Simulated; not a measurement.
# V2N2, a composed functional: a self-consistent calculation at fixed positions

Program: an electronic-structure code (development build), plane waves with its own PAW datasets. The cell is a known structure type with other elements put in, at an estimated volume. It was generated, and needn't be a real material.

## Input

Lengths are in Å, energies in eV and positions fractional. Keys for the starting density, mixing and convergence are left out.

```yaml
crystal:
  lattice:
    - [3.12305, 0.0, 0.0]
    - [-1.561525, 2.704643, 0.0]
    - [0.0, 0.0, 4.99708]
  atoms:
    - { symbol: V, position: [0.3333, 0.6667, 0.0], spin: 2.0 }
    - { symbol: V, position: [0.6666, 0.3333, 0.5], spin: 2.0 }
    - { symbol: "N", position: [0.3333, 0.6667, 0.38] }
    - { symbol: "N", position: [0.6666, 0.3333, 0.88] }
kpoints:
  mp_grid: { grid: [4, 4, 2], shift: [0, 0, 0] }
magnetization:
  spin_polarized: true
scf:
  occupations: { method: fermi_dirac, width: 0.1389 }
hamiltonian:
  pseudopotentials: { kind: paw }
  xc: { preset: r2scan0, exx: 0.219 }
basis:
  ecutwfc: 500
```

## Result

The hybrid ran on the mesh above. Its free energy and density were then corrected to a 7×7×4 mesh, by adding the change that an r2SCAN run showed between the two meshes.

- Free energy: -6603.9461 eV per cell, -1650.9865 eV per atom (its zero depends on the PAW datasets)
- Valence electrons: 36
- k-points at the start of the run: 14
- Spin: collinear
- Total spin moment of the cell: about 4.4 μB

Electrons near each atom are the smooth valence density's integral over a sphere (radii in Å: V 1.40, N 1.02). The spheres may overlap, only waves up to 11 Å⁻¹ are summed, and the values aren't ionic charges. The spin moments are the program's own, from other spheres that don't overlap.

| Atom | Electrons | Spin moment, μB |
|---|---|---|
| V 1 | 13.32 | 1.52 |
| V 2 | 13.32 | 1.52 |
| N 3 | 5.26 | -0.09 |
| N 4 | 5.26 | -0.09 |

Long-wave Fourier components of the smooth valence density, as its integral over the cell times exp(-iG·r), in electrons:

| h k l | d, Å | Re | Im |
|---|---|---|---|
| 0 1 0 | 2.705 | -11.0 | 0.00 |
| 1 0 0 | 2.705 | -11.0 | 0.00 |
| 1 -1 0 | 2.705 | -11.0 | 0.00 |
| 0 0 2 | 2.498 | 14.8 | 6.04 |
| 0 1 1 | 2.379 | 3.35 | 8.46 |
| 0 1 -1 | 2.379 | -3.35 | 8.46 |
| 1 0 1 | 2.379 | -3.35 | -8.46 |
| 1 0 -1 | 2.379 | 3.35 | -8.46 |
| 1 -1 1 | 2.379 | 3.35 | 8.46 |
| 1 -1 -1 | 2.379 | -3.35 | 8.46 |
| 0 1 2 | 1.835 | -5.38 | -1.67 |
| 0 1 -2 | 1.835 | -5.38 | 1.67 |
| 1 0 2 | 1.835 | -5.38 | -1.68 |
| 1 0 -2 | 1.835 | -5.38 | 1.67 |

This state isn't known to be the ground state. A hybrid can settle in a wrong state on a partly filled d or f shell, so these values are doubtful.
